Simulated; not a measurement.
# NOH3, PBE: a self-consistent calculation at fixed positions

Program: an electronic-structure code (development build), plane waves with its own PAW datasets. The system is an isolated atom, molecule or cluster in a periodic box.

## Input

Lengths are in Å, energies in eV and positions fractional. Keys for the starting density, mixing and convergence are left out.

```yaml
crystal:
  lattice:
    - [10.246333, 0.0, 0.0]
    - [0.0, 10.297532, 0.0]
    - [0.0, 0.0, 11.267741]
  atoms:
    - { symbol: "N", position: [0.463579137, 0.465151594, 0.434526427] }
    - { symbol: O, position: [0.44220096, 0.489739122, 0.561507263] }
    - { symbol: H, position: [0.44399759, 0.559997638, 0.402115954] }
    - { symbol: H, position: [0.55779904, 0.440002362, 0.432053505] }
    - { symbol: H, position: [0.493645089, 0.554170007, 0.597884046] }
kpoints:
  mp_grid: { grid: [1, 1, 1], shift: [0.0, 0.0, 0.0] }
magnetization:
  spin_polarized: false
scf:
  occupations: { method: cold, width: 0.0155 }
  lower_state_search: "off"
hamiltonian:
  pseudopotentials: { kind: paw }
  xc: pbe
basis:
  ecutwfc: 420
```

## Result

- Free energy: -997.1509 eV per cell, -199.4302 eV per atom (its zero depends on the PAW datasets)
- Energy extrapolated to zero smearing: -997.1509 eV per cell
- Valence electrons: 14
- k-points at the start of the run: 1
- Spin: not polarised

Electrons near each atom are the smooth valence density's integral over a sphere (radii in Å: N 1.02, O 0.95, H 0.66). The spheres may overlap, only waves up to 11 Å⁻¹ are summed, and the values aren't ionic charges.

| Atom | Electrons |
|---|---|
| N 1 | 5.32 |
| O 2 | 5.90 |
| H 3 | 0.89 |
| H 4 | 1.00 |
| H 5 | 1.13 |

Long-wave Fourier components of the smooth valence density, as its integral over the cell times exp(-iG·r), in electrons:

| h k l | d, Å | Re | Im |
|---|---|---|---|
| 0 0 1 | 11.268 | -12.3 | -0.08 |
| 0 1 0 | 10.297 | -13.2 | -1.32 |
| 1 0 0 | 10.246 | -12.8 | -3.42 |
| 0 1 1 | 7.601 | 11.3 | 1.19 |
| 0 1 -1 | 7.601 | 12.0 | 1.21 |
| 1 0 1 | 7.581 | 11.7 | 3.14 |
| 1 0 -1 | 7.581 | 11.0 | 2.90 |
| 1 1 0 | 7.263 | 11.9 | 4.46 |
| 1 -1 0 | 7.263 | 12.3 | 2.04 |
| 1 1 1 | 6.105 | -10.5 | -4.02 |
| 1 1 -1 | 6.105 | -10.5 | -3.95 |
| 1 -1 1 | 6.105 | -11.6 | -1.80 |
| 1 -1 -1 | 6.105 | -10.2 | -1.76 |
| 0 0 2 | 5.634 | 8.09 | 0.00 |

This state isn't known to be the ground state.
